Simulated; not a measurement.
# P2Ir2Ba, r2SCAN with spin-orbit coupling: a self-consistent calculation at fixed positions

Program: an electronic-structure code (development build), plane waves with its own PAW datasets. The cell matches entry 1531850 of the Crystallography Open Database, at 0.978 times its volume per atom.

## Input

Lengths are in Å, energies in eV and positions fractional. Keys for the starting density, mixing and convergence are left out.

```yaml
crystal:
  lattice:
    - [0.0, 3.916386, 0.0]
    - [3.916386, 0.0, 0.0]
    - [1.958193, 1.958193, -6.238824]
  atoms:
    - { symbol: P, position: [0.3523, 0.3523, 0.2954] }
    - { symbol: P, position: [0.6477, 0.6477, 0.7046] }
    - { symbol: Ir, position: [0.75, 0.25, 0.5] }
    - { symbol: Ir, position: [0.25, 0.75, 0.5] }
    - { symbol: Ba, position: [0.0, 0.0, 0.0] }
kpoints:
  mp_grid: { grid: [5, 5, 3], shift: [0.5, 0.5, 0.0] }
magnetization:
  noncollinear: true
  spin_orbit: true
scf:
  occupations: { method: fermi_dirac }
hamiltonian:
  pseudopotentials: { kind: paw_fr }
  xc: r2scan
basis:
  ecutwfc: 500
```

## Result

- Free energy: -31321.5032 eV per cell, -6264.3006 eV per atom (its zero depends on the PAW datasets)
- Energy extrapolated to zero smearing: -31321.4668 eV per cell
- Valence electrons: 54
- k-points at the start of the run: 24
- Spin: spinor wavefunctions, with every site's spin moment under 0.01 μB

Electrons near each atom are the smooth valence density's integral over a sphere (radii in Å: P 1.39, Ir 1.40, Ba 1.40). The spheres may overlap, only waves up to 11 Å⁻¹ are summed, and the values aren't ionic charges.

| Atom | Electrons |
|---|---|
| P 1 | 5.26 |
| P 2 | 5.26 |
| Ir 3 | 16.44 |
| Ir 4 | 16.44 |
| Ba 5 | 7.41 |

Long-wave Fourier components of the smooth valence density, as its integral over the cell times exp(-iG·r), in electrons:

| h k l | d, Å | Re | Im |
|---|---|---|---|
| 0 0 1 | 6.239 | -24.5 | 0.00 |
| 0 1 0 | 3.737 | 1.63 | 0.00 |
| 0 1 1 | 3.737 | 1.63 | 0.00 |
| 1 0 0 | 3.737 | 1.63 | 0.00 |
| 1 0 1 | 3.737 | 1.63 | 0.00 |
| 0 0 2 | 3.119 | 20.9 | 0.00 |
| 0 1 2 | 2.851 | 5.92 | 0.00 |
| 0 1 -1 | 2.851 | 5.92 | 0.00 |
| 1 0 2 | 2.851 | 5.92 | 0.00 |
| 1 0 -1 | 2.851 | 5.92 | 0.00 |
| 1 1 1 | 2.769 | -12.5 | 0.00 |
| 1 -1 0 | 2.769 | -12.5 | 0.00 |
| 1 1 0 | 2.531 | 18.3 | 0.00 |
| 1 1 2 | 2.531 | 18.3 | 0.00 |

This state isn't known to be the ground state.
